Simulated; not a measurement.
# Ce4Rh4Sb4, r2SCAN: a self-consistent calculation at fixed positions

Program: an electronic-structure code (development build), plane waves with its own PAW datasets. The cell is strained, with displaced atoms. It was generated, and needn't be a real material.

## Input

Lengths are in Å, energies in eV and positions fractional. Keys for the starting density, mixing and convergence are left out.

```yaml
crystal:
  lattice:
    - [7.418675, 0.018918, -0.048504]
    - [0.011781, 4.581083, 0.020545]
    - [-0.051394, 0.034958, 7.876922]
  atoms:
    - { symbol: Ce, position: [0.029, 0.223267, 0.692256] }
    - { symbol: Ce, position: [0.451443, 0.754684, 0.177983] }
    - { symbol: Ce, position: [0.534084, 0.23026, 0.787796] }
    - { symbol: Ce, position: [0.960167, 0.783582, 0.278519] }
    - { symbol: Rh, position: [0.298973, 0.213735, 0.40167] }
    - { symbol: Rh, position: [0.152265, 0.758337, 0.895337] }
    - { symbol: Rh, position: [0.777491, 0.22588, 0.077675] }
    - { symbol: Rh, position: [0.703439, 0.76792, 0.593918] }
    - { symbol: Sb, position: [0.152939, 0.282131, 0.064452] }
    - { symbol: Sb, position: [0.319056, 0.768048, 0.544186] }
    - { symbol: Sb, position: [0.703867, 0.258939, 0.424259] }
    - { symbol: Sb, position: [0.820127, 0.714051, 0.913028] }
kpoints:
  mp_grid: { grid: [3, 4, 3], shift: [0.5, 0.5, 0.5] }
magnetization:
  spin_polarized: false
scf:
  occupations: { method: fermi_dirac }
  lower_state_search: standard
hamiltonian:
  pseudopotentials: { kind: paw }
  xc: r2scan
basis:
  ecutwfc: 500
```

## Result

- Free energy: -78027.0088 eV per cell, -6502.2507 eV per atom (its zero depends on the PAW datasets)
- Energy extrapolated to zero smearing: -78026.7149 eV per cell
- Valence electrons: 176
- k-points at the start of the run: 18
- Spin: not polarised

Electrons near each atom are the smooth valence density's integral over a sphere (radii in Å: Ce 1.40, Rh 1.40, Sb 1.40). The spheres may overlap, only waves up to 11 Å⁻¹ are summed, and the values aren't ionic charges.

| Atom | Electrons |
|---|---|
| Ce 1 | 9.39 |
| Ce 2 | 9.30 |
| Ce 3 | 9.35 |
| Ce 4 | 9.37 |
| Rh 5 | 16.48 |
| Rh 6 | 16.52 |
| Rh 7 | 16.43 |
| Rh 8 | 16.41 |
| Sb 9 | 13.38 |
| Sb 10 | 13.44 |
| Sb 11 | 13.34 |
| Sb 12 | 13.49 |

Long-wave Fourier components of the smooth valence density, as its integral over the cell times exp(-iG·r), in electrons:

| h k l | d, Å | Re | Im |
|---|---|---|---|
| 0 0 1 | 7.876 | 0.80 | 1.34 |
| 1 0 0 | 7.418 | 6.69 | 4.35 |
| 1 0 -1 | 5.436 | 29.0 | -0.28 |
| 1 0 1 | 5.365 | 21.6 | 6.23 |
| 0 1 0 | 4.581 | 7.37 | 0.26 |
| 0 1 1 | 3.975 | -27.7 | -1.34 |
| 0 1 -1 | 3.945 | 14.8 | 0.47 |
| 0 0 2 | 3.938 | 26.4 | 2.62 |
| 1 1 0 | 3.907 | -0.38 | 0.50 |
| 1 -1 0 | 3.889 | -3.05 | -4.19 |
| 2 0 0 | 3.709 | -40.5 | -5.07 |
| 1 -1 -1 | 3.507 | -11.0 | -1.96 |
| 1 1 1 | 3.501 | 3.70 | 3.67 |
| 1 1 -1 | 3.499 | 7.71 | 10.4 |

This state isn't known to be the ground state.
